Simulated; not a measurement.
# Ca8In4, a composed functional: a self-consistent calculation at fixed positions

Program: an electronic-structure code (development build), plane waves with its own PAW datasets. The cell is strained, with displaced atoms. It was generated, and needn't be a real material.

## Input

Lengths are in Å, energies in eV and positions fractional. Keys for the starting density, mixing and convergence are left out.

```yaml
crystal:
  lattice:
    - [7.056248, 0.052216, -0.027088]
    - [0.038552, 5.332467, 0.065405]
    - [-0.037197, 0.121646, 9.628344]
  atoms:
    - { symbol: Ca, position: [0.038267, 0.258131, 0.702256] }
    - { symbol: Ca, position: [0.462659, 0.762494, 0.201811] }
    - { symbol: Ca, position: [0.535034, 0.231527, 0.794669] }
    - { symbol: Ca, position: [0.964741, 0.756517, 0.301684] }
    - { symbol: In, position: [0.214487, 0.255976, 0.386264] }
    - { symbol: In, position: [0.273284, 0.761831, 0.889815] }
    - { symbol: In, position: [0.722636, 0.253327, 0.11328] }
    - { symbol: In, position: [0.786623, 0.74743, 0.610102] }
    - { symbol: Ca, position: [0.168246, 0.248326, 0.066535] }
    - { symbol: Ca, position: [0.33042, 0.748547, 0.565209] }
    - { symbol: Ca, position: [0.675692, 0.246886, 0.436339] }
    - { symbol: Ca, position: [0.833793, 0.737932, 0.932156] }
kpoints:
  mp_grid: { grid: [3, 4, 2], shift: [0.0, 0.5, 0.0] }
magnetization:
  spin_polarized: false
scf:
  occupations: { method: fermi_dirac }
  lower_state_search: "off"
hamiltonian:
  pseudopotentials: { kind: paw }
  xc:
    exchange: { pbe: { weight: 1.0, kappa: 0.599, mu: 0.2359 } }
    correlation: pbesol
basis:
  ecutwfc: 420
```

## Result

- Free energy: -37033.8921 eV per cell, -3086.1577 eV per atom (its zero depends on the PAW datasets)
- Energy extrapolated to zero smearing: -37033.7482 eV per cell
- Valence electrons: 132
- k-points at the start of the run: 12
- Spin: not polarised

Electrons near each atom are the smooth valence density's integral over a sphere (radii in Å: Ca 1.40, In 1.40). The spheres may overlap, only waves up to 11 Å⁻¹ are summed, and the values aren't ionic charges.

| Atom | Electrons |
|---|---|
| Ca 1 | 8.43 |
| Ca 2 | 8.41 |
| Ca 3 | 8.41 |
| Ca 4 | 8.43 |
| In 5 | 11.54 |
| In 6 | 11.55 |
| In 7 | 11.54 |
| In 8 | 11.55 |
| Ca 9 | 8.46 |
| Ca 10 | 8.45 |
| Ca 11 | 8.46 |
| Ca 12 | 8.46 |

Long-wave Fourier components of the smooth valence density, as its integral over the cell times exp(-iG·r), in electrons:

| h k l | d, Å | Re | Im |
|---|---|---|---|
| 0 0 1 | 9.626 | -0.47 | -0.12 |
| 1 0 0 | 7.056 | 2.07 | -0.25 |
| 1 0 -1 | 5.712 | -1.59 | -0.71 |
| 1 0 1 | 5.669 | -1.43 | -0.54 |
| 0 1 0 | 5.331 | 1.02 | 0.00 |
| 0 0 2 | 4.813 | 2.45 | 0.02 |
| 0 1 1 | 4.714 | -9.27 | -0.04 |
| 0 1 -1 | 4.615 | 10.7 | -0.11 |
| 1 1 0 | 4.284 | -1.48 | -0.69 |
| 1 -1 0 | 4.223 | -2.28 | -1.04 |
| 1 0 -2 | 3.991 | -14.7 | -0.71 |
| 1 0 2 | 3.961 | 15.9 | 1.32 |
| 1 1 1 | 3.936 | 6.90 | -2.61 |
| 1 -1 -1 | 3.903 | -10.0 | -0.73 |

This state isn't known to be the ground state.
